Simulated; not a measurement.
# In2ZnTe4, a composed functional: a self-consistent calculation at fixed positions

Program: an electronic-structure code (development build), plane waves with its own PAW datasets. The cell is strained, with displaced atoms. It was generated, and needn't be a real material.

## Input

Lengths are in Å, energies in eV and positions fractional. Keys for the starting density, mixing and convergence are left out.

```yaml
crystal:
  lattice:
    - [-0.060204, 6.06084, 0.049049]
    - [6.179895, -0.060204, -0.026758]
    - [3.086595, 2.951285, -6.048343]
  atoms:
    - { symbol: In, position: [0.503067, 0.49241, 0.98632] }
    - { symbol: In, position: [0.752172, 0.254089, 0.467623] }
    - { symbol: Zn, position: [0.95237, 0.013342, 0.012892] }
    - { symbol: Te, position: [0.37982, 0.423226, 0.721807] }
    - { symbol: Te, position: [0.633647, 0.151819, 0.252566] }
    - { symbol: Te, position: [0.842732, 0.860085, 0.755337] }
    - { symbol: Te, position: [0.133949, 0.629115, 0.240223] }
kpoints:
  mp_grid: { grid: [2, 2, 2], shift: [0, 0, 0] }
magnetization:
  spin_polarized: false
scf:
  occupations: { method: cold, width: 0.0114 }
hamiltonian:
  pseudopotentials: { kind: paw }
  xc:
    exchange: pbe
    correlation: pbe
    exx: { coeff: 0.182, omega: 0.13 }
basis:
  ecutwfc: 420
```

## Result

The hybrid ran on the mesh above. Its free energy and density were then corrected to a 4×4×3 mesh, by adding the change that a PBE run showed between the two meshes.

- Free energy: -42452.9253 eV per cell, -6064.7036 eV per atom (its zero depends on the PAW datasets)
- Valence electrons: 102
- k-points at the start of the run: 8
- Spin: not polarised

Electrons near each atom are the smooth valence density's integral over a sphere (radii in Å: In 1.40, Zn 1.40, Te 1.40). The spheres may overlap, only waves up to 11 Å⁻¹ are summed, and the values aren't ionic charges.

| Atom | Electrons |
|---|---|
| In 1 | 11.81 |
| In 2 | 11.84 |
| Zn 3 | 11.09 |
| Te 4 | 14.21 |
| Te 5 | 14.54 |
| Te 6 | 14.30 |
| Te 7 | 14.21 |

Long-wave Fourier components of the smooth valence density, as its integral over the cell times exp(-iG·r), in electrons:

| h k l | d, Å | Re | Im |
|---|---|---|---|
| 0 0 1 | 6.059 | 9.53 | -2.28 |
| 0 1 1 | 5.524 | -5.80 | 7.86 |
| 0 1 0 | 5.486 | -5.26 | -9.05 |
| 1 0 0 | 5.455 | -2.83 | 15.8 |
| 1 0 1 | 5.385 | 2.15 | -9.79 |
| 1 -1 0 | 4.369 | 8.54 | 6.48 |
| 1 1 1 | 4.285 | 9.87 | -3.48 |
| 1 -1 -1 | 3.574 | 28.2 | -41.8 |
| 1 -1 1 | 3.515 | 18.8 | 46.3 |
| 1 1 0 | 3.507 | 29.5 | 43.1 |
| 1 1 2 | 3.489 | 25.7 | -36.7 |
| 0 1 2 | 3.394 | 5.74 | -9.30 |
| 1 0 -1 | 3.386 | 1.97 | -1.15 |
| 0 1 -1 | 3.368 | 8.04 | 11.2 |

This state isn't known to be the ground state.
